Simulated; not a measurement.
# Ba2CuBrO2, a composed functional: a self-consistent calculation at fixed positions

Program: an electronic-structure code (development build), plane waves with its own PAW datasets. The cell is strained, with displaced atoms. It was generated, and needn't be a real material.

## Input

Lengths are in Å, energies in eV and positions fractional. Keys for the starting density, mixing and convergence are left out.

```yaml
crystal:
  lattice:
    - [3.98636, 0.036626, 0.095483]
    - [-1.961461, 3.863765, -0.096253]
    - [-1.763903, 1.147408, 9.587216]
  atoms:
    - { symbol: Ba, position: [0.742997, 0.255432, 0.24139], spin: 0.0 }
    - { symbol: Ba, position: [0.240828, 0.730513, 0.760464], spin: 0.0 }
    - { symbol: Cu, position: [0.50224, 0.506874, 0.498558], spin: 1.0 }
    - { symbol: Br, position: [0.999774, 0.999331, 0.003095], spin: 0.0 }
    - { symbol: O, position: [0.436846, 0.558204, 0.314992], spin: 0.0 }
    - { symbol: O, position: [0.561468, 0.447459, 0.681871], spin: 0.0 }
kpoints:
  mp_grid: { grid: [3, 3, 1], shift: [0, 0, 0] }
magnetization:
  spin_polarized: true
scf:
  occupations: { method: fermi_dirac }
hamiltonian:
  pseudopotentials: { kind: paw }
  xc: { preset: r2scan0, exx: 0.083 }
basis:
  ecutwfc: 500
```

## Result

The hybrid ran on the mesh above. Its free energy and density were then corrected to a 5×5×2 mesh, by adding the change that an r2SCAN run showed between the two meshes.

- Free energy: -22497.1499 eV per cell, -3749.5250 eV per atom (its zero depends on the PAW datasets)
- Valence electrons: 58
- k-points at the start of the run: 5
- Spin: collinear, with every site's spin moment under 0.01 μB

Electrons near each atom are the smooth valence density's integral over a sphere (radii in Å: Ba 1.40, Cu 1.40, Br 1.40, O 0.95). The spheres may overlap, only waves up to 11 Å⁻¹ are summed, and the values aren't ionic charges.

| Atom | Electrons |
|---|---|
| Ba 1 | 7.43 |
| Ba 2 | 7.43 |
| Cu 3 | 19.38 |
| Br 4 | 6.18 |
| O 5 | 5.74 |
| O 6 | 5.74 |

Long-wave Fourier components of the smooth valence density, as its integral over the cell times exp(-iG·r), in electrons:

| h k l | d, Å | Re | Im |
|---|---|---|---|
| 0 0 1 | 9.641 | -15.7 | -0.35 |
| 0 0 2 | 4.820 | 2.03 | 0.10 |
| 0 1 0 | 3.860 | -22.4 | 0.85 |
| 0 1 1 | 3.723 | 17.4 | -1.02 |
| 1 0 0 | 3.556 | -21.1 | 0.18 |
| 1 -1 -1 | 3.470 | -20.9 | -0.37 |
| 1 -1 0 | 3.461 | 17.7 | 0.55 |
| 0 1 -1 | 3.458 | 28.4 | -0.31 |
| 1 0 -1 | 3.442 | 17.6 | -0.80 |
| 1 0 1 | 3.240 | 26.5 | 0.22 |
| 0 0 3 | 3.214 | -4.03 | -0.30 |
| 0 1 2 | 3.184 | -8.40 | 0.26 |
| 1 -1 -2 | 3.099 | 25.2 | 0.41 |
| 1 -1 1 | 3.079 | -9.58 | -0.53 |

This state isn't known to be the ground state.
